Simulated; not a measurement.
# Li8Zn4Si4, r2SCAN: a self-consistent calculation at fixed positions

Program: an electronic-structure code (development build), plane waves with its own PAW datasets. The cell is strained, with displaced atoms. It was generated, and needn't be a real material.

## Input

Lengths are in Å, energies in eV and positions fractional. Keys for the starting density, mixing and convergence are left out.

```yaml
crystal:
  lattice:
    - [4.328629, -0.002022, -0.001977]
    - [-2.166066, 3.777793, 0.008986]
    - [-0.007657, 0.035764, 16.81145]
  atoms:
    - { symbol: Li, position: [0.311852, 0.657162, 0.043786] }
    - { symbol: Li, position: [0.667001, 0.323009, 0.960055] }
    - { symbol: Zn, position: [0.001586, 0.009131, 0.38235] }
    - { symbol: Zn, position: [0.004803, 0.006441, 0.613231] }
    - { symbol: Li, position: [0.337805, 0.666113, 0.545983] }
    - { symbol: Li, position: [0.688171, 0.319328, 0.45318] }
    - { symbol: Zn, position: [0.006888, 0.002961, 0.131329] }
    - { symbol: Zn, position: [0.998747, 0.997274, 0.864681] }
    - { symbol: Si, position: [0.340305, 0.668809, 0.872939] }
    - { symbol: Si, position: [0.664367, 0.335377, 0.123337] }
    - { symbol: Li, position: [0.33982, 0.665669, 0.706662] }
    - { symbol: Li, position: [0.658224, 0.341708, 0.292296] }
    - { symbol: Li, position: [0.337084, 0.673249, 0.207544] }
    - { symbol: Li, position: [0.661967, 0.329594, 0.793933] }
    - { symbol: Si, position: [0.325607, 0.671038, 0.375461] }
    - { symbol: Si, position: [0.671045, 0.34379, 0.623495] }
kpoints:
  mp_grid: { grid: [5, 5, 1], shift: [0.0, 0.0, 0.5] }
magnetization:
  spin_polarized: false
scf:
  occupations: { method: fermi_dirac, width: 0.0161 }
  lower_state_search: "off"
hamiltonian:
  pseudopotentials: { kind: paw }
  xc: r2scan
basis:
  ecutwfc: 500
```

## Result

- Free energy: -17504.3663 eV per cell, -1094.0229 eV per atom (its zero depends on the PAW datasets)
- Energy extrapolated to zero smearing: -17504.3651 eV per cell
- Valence electrons: 88
- k-points at the start of the run: 13
- Spin: not polarised

Electrons near each atom are the smooth valence density's integral over a sphere (radii in Å: Li 1.40, Zn 1.40, Si 1.40). The spheres may overlap, only waves up to 11 Å⁻¹ are summed, and the values aren't ionic charges.

| Atom | Electrons |
|---|---|
| Li 1 | 2.61 |
| Li 2 | 2.58 |
| Zn 3 | 11.31 |
| Zn 4 | 11.30 |
| Li 5 | 2.67 |
| Li 6 | 2.68 |
| Zn 7 | 11.30 |
| Zn 8 | 11.30 |
| Si 9 | 3.29 |
| Si 10 | 3.30 |
| Li 11 | 2.60 |
| Li 12 | 2.60 |
| Li 13 | 2.61 |
| Li 14 | 2.64 |
| Si 15 | 3.32 |
| Si 16 | 3.31 |

Long-wave Fourier components of the smooth valence density, as its integral over the cell times exp(-iG·r), in electrons:

| h k l | d, Å | Re | Im |
|---|---|---|---|
| 0 0 1 | 16.811 | -1.86 | -0.09 |
| 0 0 2 | 8.406 | 0.34 | -0.06 |
| 0 0 3 | 5.604 | -4.94 | -0.31 |
| 0 0 4 | 4.203 | -39.1 | -2.41 |
| 0 1 0 | 3.777 | 25.7 | -0.97 |
| 1 -1 0 | 3.757 | 25.3 | 0.34 |
| 1 0 0 | 3.754 | 25.8 | -0.68 |
| 0 1 1 | 3.688 | -1.90 | 0.49 |
| 0 1 -1 | 3.682 | -1.10 | 0.54 |
| 1 -1 -1 | 3.669 | -1.23 | -1.09 |
| 1 0 1 | 3.665 | -1.82 | -0.32 |
| 1 -1 1 | 3.664 | -1.54 | -0.69 |
| 1 0 -1 | 3.663 | -1.31 | 0.11 |
| 0 1 2 | 3.450 | 1.98 | -0.10 |

This state isn't known to be the ground state.
